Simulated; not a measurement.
# K2CdSe2O6, r2SCAN: a self-consistent calculation at fixed positions

Program: an electronic-structure code (development build), plane waves with its own PAW datasets. The cell is strained, with displaced atoms. It was generated, and needn't be a real material.

## Input

Lengths are in Å, energies in eV and positions fractional. Keys for the starting density, mixing and convergence are left out.

```yaml
crystal:
  lattice:
    - [5.73245, 0.009254, -7.1e-05]
    - [-2.858211, 4.957535, -0.022143]
    - [-0.005421, -3.336496, 6.363716]
  atoms:
    - { symbol: K, position: [0.822756, 0.625715, 0.410172] }
    - { symbol: K, position: [0.190961, 0.382682, 0.574707] }
    - { symbol: Cd, position: [0.012462, 0.00899, 0.997338] }
    - { symbol: Se, position: [0.627261, 0.244669, 0.858606] }
    - { symbol: Se, position: [0.384423, 0.742343, 0.13114] }
    - { symbol: O, position: [0.719889, 0.014558, 0.75554] }
    - { symbol: O, position: [0.742506, 0.493664, 0.75996] }
    - { symbol: O, position: [0.261892, 0.994981, 0.743676] }
    - { symbol: O, position: [0.255415, 0.972075, 0.242964] }
    - { symbol: O, position: [0.728536, 0.971592, 0.254073] }
    - { symbol: O, position: [0.268865, 0.516853, 0.241678] }
kpoints:
  mp_grid: { grid: [4, 4, 3], shift: [0.0, 0.0, 0.5] }
magnetization:
  spin_polarized: false
scf:
  occupations: { method: fermi_dirac }
  lower_state_search: "off"
hamiltonian:
  pseudopotentials: { kind: paw }
  xc: r2scan
basis:
  ecutwfc: 500
```

## Result

- Free energy: -25720.2568 eV per cell, -2338.2052 eV per atom (its zero depends on the PAW datasets)
- Energy extrapolated to zero smearing: -25720.2568 eV per cell
- Valence electrons: 106
- k-points at the start of the run: 26
- Spin: not polarised

Electrons near each atom are the smooth valence density's integral over a sphere (radii in Å: K 1.40, Cd 1.40, Se 1.40, O 0.95). The spheres may overlap, only waves up to 11 Å⁻¹ are summed, and the values aren't ionic charges.

| Atom | Electrons |
|---|---|
| K 1 | 7.84 |
| K 2 | 7.84 |
| Cd 3 | 18.55 |
| Se 4 | 17.19 |
| Se 5 | 16.93 |
| O 6 | 5.92 |
| O 7 | 5.78 |
| O 8 | 5.70 |
| O 9 | 5.72 |
| O 10 | 5.76 |
| O 11 | 5.83 |

Long-wave Fourier components of the smooth valence density, as its integral over the cell times exp(-iG·r), in electrons:

| h k l | d, Å | Re | Im |
|---|---|---|---|
| 0 0 1 | 6.349 | 24.1 | 0.26 |
| 0 1 -1 | 4.812 | -3.07 | -1.78 |
| 1 0 0 | 4.804 | -0.15 | -0.98 |
| 1 -1 0 | 4.792 | 0.50 | 0.79 |
| 1 0 -1 | 4.415 | 17.3 | -0.45 |
| 1 -1 1 | 4.405 | 19.6 | -1.75 |
| 0 1 0 | 4.384 | 17.0 | 1.26 |
| 0 1 -2 | 3.451 | -15.4 | -2.51 |
| 1 0 1 | 3.431 | -16.7 | -0.83 |
| 1 -1 -1 | 3.426 | -16.2 | 2.86 |
| 0 0 2 | 3.174 | -11.3 | 0.67 |
| 1 0 -2 | 3.030 | 44.9 | -4.43 |
| 1 -1 2 | 3.027 | 42.8 | 0.76 |
| 0 1 1 | 3.009 | 41.0 | 0.93 |

This state isn't known to be the ground state.
